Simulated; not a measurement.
# BAs, PBE: a self-consistent calculation at fixed positions

Program: an electronic-structure code (development build), plane waves with its own PAW datasets. The cell is strained, with displaced atoms. It was generated, and needn't be a real material.

## Input

Lengths are in Å, energies in eV and positions fractional. Keys for the starting density, mixing and convergence are left out.

```yaml
crystal:
  lattice:
    - [-0.020676, 2.40804, 2.421877]
    - [2.465153, 0.010949, 2.390252]
    - [2.449906, 2.361168, 0.026195]
  atoms:
    - { symbol: B, position: [0.004477, 0.002854, 0.004291] }
    - { symbol: As, position: [0.262626, 0.260737, 0.258948] }
kpoints:
  mp_grid: { grid: [6, 6, 6], shift: [0.5, 0.0, 0.0] }
magnetization:
  spin_polarized: false
scf:
  occupations: { method: fermi_dirac, width: 0.0315 }
  lower_state_search: "off"
hamiltonian:
  pseudopotentials: { kind: paw }
  xc: pbe
basis:
  ecutwfc: 420
```

## Result

- Free energy: -5012.0519 eV per cell, -2506.0259 eV per atom (its zero depends on the PAW datasets)
- Energy extrapolated to zero smearing: -5012.0519 eV per cell
- Valence electrons: 18
- k-points at the start of the run: 108
- Spin: not polarised

Electrons near each atom are the smooth valence density's integral over a sphere (radii in Å: B 1.15, As 1.40). The spheres may overlap, only waves up to 11 Å⁻¹ are summed, and the values aren't ionic charges.

| Atom | Electrons |
|---|---|
| B 1 | 3.00 |
| As 2 | 14.52 |

Long-wave Fourier components of the smooth valence density, as its integral over the cell times exp(-iG·r), in electrons:

| h k l | d, Å | Re | Im |
|---|---|---|---|
| 1 0 0 | 2.824 | 0.55 | -9.67 |
| 1 1 1 | 2.793 | 3.20 | 9.28 |
| 0 1 0 | 2.774 | 0.63 | -9.54 |
| 0 0 1 | 2.751 | 0.72 | -9.50 |
| 0 1 1 | 2.468 | -7.70 | 1.04 |
| 1 1 0 | 2.392 | -7.52 | 1.19 |
| 1 0 1 | 2.378 | -7.51 | 1.09 |
| 1 -1 0 | 1.725 | 6.27 | -0.08 |
| 1 0 -1 | 1.719 | 6.24 | -0.15 |
| 1 2 1 | 1.716 | 6.02 | -1.63 |
| 2 1 1 | 1.708 | 5.97 | -1.69 |
| 1 1 2 | 1.700 | 5.96 | -1.54 |
| 0 1 -1 | 1.667 | 5.96 | -0.07 |
| 1 -1 -1 | 1.489 | -0.26 | 4.96 |

This state isn't known to be the ground state.
